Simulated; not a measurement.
# Pa8, r2SCAN: a self-consistent calculation at fixed positions

Program: an electronic-structure code (development build), plane waves with its own PAW datasets. The cell is disordered. It was generated, and needn't be a real material.

## Input

Lengths are in Å, energies in eV and positions fractional. Keys for the starting density, mixing and convergence are left out.

```yaml
crystal:
  lattice:
    - [6.306678, 0.101576, -0.332898]
    - [-0.560414, 6.702892, -0.005453]
    - [0.230415, -0.416522, 5.55248]
  atoms:
    - { symbol: Pa, position: [0.363131, 0.093512, 0.319461] }
    - { symbol: Pa, position: [0.836768, 0.468369, 0.893247] }
    - { symbol: Pa, position: [0.763037, 0.042674, 0.628746] }
    - { symbol: Pa, position: [0.457108, 0.728596, 0.977049] }
    - { symbol: Pa, position: [0.537093, 0.534573, 0.459311] }
    - { symbol: Pa, position: [0.117226, 0.742796, 0.572876] }
    - { symbol: Pa, position: [0.923789, 0.907369, 0.116355] }
    - { symbol: Pa, position: [0.231487, 0.226757, 0.829551] }
kpoints:
  mp_grid: { grid: [3, 3, 3], shift: [0.0, 0.5, 0.5] }
magnetization:
  spin_polarized: false
scf:
  occupations: { method: fermi_dirac }
  lower_state_search: "off"
hamiltonian:
  pseudopotentials: { kind: paw }
  xc: r2scan
basis:
  ecutwfc: 500
```

## Result

- Free energy: -109255.8750 eV per cell, -13656.9844 eV per atom (its zero depends on the PAW datasets)
- Energy extrapolated to zero smearing: -109255.4941 eV per cell
- Valence electrons: 104
- k-points at the start of the run: 14
- Spin: not polarised

Electrons near each atom are the smooth valence density's integral over a sphere (radii in Å: Pa 1.40). The spheres may overlap, only waves up to 11 Å⁻¹ are summed, and the values aren't ionic charges.

| Atom | Electrons |
|---|---|
| Pa 1 | 10.01 |
| Pa 2 | 9.92 |
| Pa 3 | 9.91 |
| Pa 4 | 9.95 |
| Pa 5 | 9.85 |
| Pa 6 | 9.93 |
| Pa 7 | 9.96 |
| Pa 8 | 9.85 |

Long-wave Fourier components of the smooth valence density, as its integral over the cell times exp(-iG·r), in electrons:

| h k l | d, Å | Re | Im |
|---|---|---|---|
| 0 1 0 | 6.690 | 6.74 | 7.85 |
| 1 0 0 | 6.301 | -2.44 | -1.51 |
| 0 0 1 | 5.555 | 0.16 | 9.35 |
| 1 -1 0 | 4.752 | 9.94 | -5.18 |
| 0 1 -1 | 4.452 | -6.02 | 7.82 |
| 1 1 0 | 4.438 | 3.93 | -1.98 |
| 1 0 -1 | 4.204 | 7.84 | -4.70 |
| 1 0 1 | 4.130 | 2.11 | 8.96 |
| 0 1 1 | 4.115 | 2.01 | -6.02 |
| 1 -1 1 | 3.690 | -3.97 | -0.64 |
| 1 1 -1 | 3.583 | -8.72 | -11.1 |
| 1 -1 -1 | 3.536 | 8.70 | 9.17 |
| 1 1 1 | 3.362 | -6.15 | -11.6 |
| 0 2 0 | 3.345 | 3.00 | -6.65 |

This state isn't known to be the ground state.
